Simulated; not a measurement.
# Cs2InKF6, revPBE with spin-orbit coupling: a self-consistent calculation at fixed positions

Program: an electronic-structure code (development build), plane waves with its own PAW datasets. The cell is a known structure type with other elements put in, then strained and with its atoms displaced. It was generated, and needn't be a real material.

## Input

Lengths are in Å, energies in eV and positions fractional. Keys for the starting density, mixing and convergence are left out.

```yaml
crystal:
  lattice:
    - [0.006688, 4.554991, 4.562491]
    - [4.548575, -0.001165, 4.570344]
    - [4.541321, 4.55559, 0.006089]
  atoms:
    - { symbol: Cs, position: [0.248978, 0.252764, 0.253329] }
    - { symbol: Cs, position: [0.746502, 0.746662, 0.763222] }
    - { symbol: In, position: [0.000285, 0.998018, 0.998716] }
    - { symbol: K, position: [0.493933, 0.499896, 0.501272] }
    - { symbol: F, position: [0.775019, 0.226385, 0.229165] }
    - { symbol: F, position: [0.229918, 0.771397, 0.231346] }
    - { symbol: F, position: [0.226337, 0.7737, 0.771555] }
    - { symbol: F, position: [0.768447, 0.233998, 0.76963] }
    - { symbol: F, position: [0.22668, 0.22715, 0.770067] }
    - { symbol: F, position: [0.773129, 0.773734, 0.226912] }
kpoints:
  mp_grid: { grid: [4, 4, 4], shift: [0.0, 0.0, 0.0] }
magnetization:
  noncollinear: true
  spin_orbit: true
scf:
  occupations: { method: cold, width: 0.0196 }
hamiltonian:
  pseudopotentials: { kind: paw_fr }
  xc: revpbe
basis:
  ecutwfc: 420
```

## Result

- Free energy: -23379.7850 eV per cell, -2337.9785 eV per atom (its zero depends on the PAW datasets)
- Energy extrapolated to zero smearing: -23379.7850 eV per cell
- Valence electrons: 82
- k-points at the start of the run: 36
- Spin: spinor wavefunctions, with every site's spin moment under 0.01 μB

Electrons near each atom are the smooth valence density's integral over a sphere (radii in Å: Cs 1.40, In 1.40, K 1.40, F 0.96). The spheres may overlap, only waves up to 11 Å⁻¹ are summed, and the values aren't ionic charges.

| Atom | Electrons |
|---|---|
| Cs 1 | 6.72 |
| Cs 2 | 6.72 |
| In 3 | 11.74 |
| K 4 | 7.96 |
| F 5 | 6.72 |
| F 6 | 6.72 |
| F 7 | 6.73 |
| F 8 | 6.72 |
| F 9 | 6.73 |
| F 10 | 6.73 |

Long-wave Fourier components of the smooth valence density, as its integral over the cell times exp(-iG·r), in electrons:

| h k l | d, Å | Re | Im |
|---|---|---|---|
| 0 1 0 | 5.264 | 8.36 | 0.08 |
| 1 1 1 | 5.263 | 8.51 | -0.06 |
| 0 0 1 | 5.253 | 8.65 | 0.12 |
| 1 0 0 | 5.252 | 8.59 | -0.28 |
| 1 1 0 | 4.563 | 19.1 | 0.01 |
| 1 0 1 | 4.556 | 18.9 | 0.69 |
| 0 1 1 | 4.542 | 19.1 | 0.55 |
| 0 1 -1 | 3.225 | 9.49 | 0.77 |
| 1 2 1 | 3.224 | 9.69 | -0.16 |
| 2 1 1 | 3.224 | 9.57 | 0.25 |
| 1 -1 0 | 3.217 | 9.53 | 0.01 |
| 1 1 2 | 3.216 | 9.38 | 0.23 |
| 1 0 -1 | 3.214 | 9.58 | 0.84 |
| 1 2 0 | 2.753 | 0.75 | -0.04 |

This state isn't known to be the ground state.
